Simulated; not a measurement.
# O2S6Na6Tb2, r2SCAN: a self-consistent calculation at fixed positions

Program: an electronic-structure code (development build), plane waves with its own PAW datasets. The cell is disordered. It was generated, and needn't be a real material.

## Input

Lengths are in Å, energies in eV and positions fractional. Keys for the starting density, mixing and convergence are left out.

```yaml
crystal:
  lattice:
    - [6.628655, -1.431077, 0.434887]
    - [0.273807, 6.505723, -1.182347]
    - [-0.514597, 0.366952, 9.029622]
  atoms:
    - { symbol: O, position: [0.596935, 0.872481, 0.614442] }
    - { symbol: O, position: [0.569903, 0.533077, 0.394849] }
    - { symbol: S, position: [0.783583, 0.979981, 0.178071] }
    - { symbol: S, position: [0.972107, 0.005691, 0.820471] }
    - { symbol: Na, position: [0.149291, 0.101356, 0.32646] }
    - { symbol: Na, position: [0.243684, 0.59286, 0.716447] }
    - { symbol: Na, position: [0.202259, 0.595213, 0.374779] }
    - { symbol: Na, position: [0.704668, 0.62073, 0.786959] }
    - { symbol: S, position: [0.806973, 0.268911, 0.038245] }
    - { symbol: S, position: [0.501584, 0.77541, 0.040438] }
    - { symbol: S, position: [0.598627, 0.013972, 0.856497] }
    - { symbol: S, position: [0.489207, 0.936158, 0.31867] }
    - { symbol: Tb, position: [0.77477, 0.259588, 0.514642] }
    - { symbol: Tb, position: [0.056139, 0.69477, 0.050865] }
    - { symbol: Na, position: [0.404008, 0.335587, 0.997864] }
    - { symbol: Na, position: [0.318127, 0.102013, 0.656067] }
kpoints:
  mp_grid: { grid: [3, 3, 2], shift: [0.5, 0.5, 0.5] }
magnetization:
  spin_polarized: false
scf:
  occupations: { method: fermi_dirac }
  lower_state_search: standard
hamiltonian:
  pseudopotentials: { kind: paw }
  xc: r2scan
basis:
  ecutwfc: 500
```

## Result

- Free energy: -35402.7366 eV per cell, -2212.6710 eV per atom (its zero depends on the PAW datasets)
- Energy extrapolated to zero smearing: -35402.4215 eV per cell
- Valence electrons: 140
- k-points at the start of the run: 9
- Spin: not polarised

Electrons near each atom are the smooth valence density's integral over a sphere (radii in Å: O 0.95, S 1.32, Na 1.40, Tb 1.40). The spheres may overlap, only waves up to 11 Å⁻¹ are summed, and the values aren't ionic charges.

| Atom | Electrons |
|---|---|
| O 1 | 5.37 |
| O 2 | 5.33 |
| S 3 | 5.27 |
| S 4 | 5.14 |
| Na 5 | 8.32 |
| Na 6 | 8.22 |
| Na 7 | 8.25 |
| Na 8 | 8.30 |
| S 9 | 5.19 |
| S 10 | 5.26 |
| S 11 | 5.11 |
| S 12 | 5.20 |
| Tb 13 | 16.61 |
| Tb 14 | 16.71 |
| Na 15 | 8.23 |
| Na 16 | 8.27 |

Long-wave Fourier components of the smooth valence density, as its integral over the cell times exp(-iG·r), in electrons:

| h k l | d, Å | Re | Im |
|---|---|---|---|
| 0 0 1 | 8.959 | 0.51 | 3.20 |
| 1 0 0 | 6.684 | -3.26 | 3.01 |
| 0 1 0 | 6.445 | 1.12 | 4.42 |
| 0 1 -1 | 5.627 | -3.50 | 20.5 |
| 1 0 -1 | 5.425 | 15.5 | 3.76 |
| 1 0 1 | 5.292 | 3.06 | -14.3 |
| 1 -1 0 | 5.123 | -15.4 | 2.41 |
| 0 1 1 | 4.910 | -3.33 | 18.8 |
| 1 -1 1 | 4.639 | 9.32 | -7.30 |
| 0 0 2 | 4.479 | 13.3 | -0.70 |
| 1 -1 -1 | 4.278 | 7.63 | -14.3 |
| 1 1 0 | 4.272 | 9.54 | 9.43 |
| 1 1 -1 | 4.034 | -11.4 | 30.9 |
| 0 1 -2 | 3.953 | -15.0 | -7.68 |

This state isn't known to be the ground state.
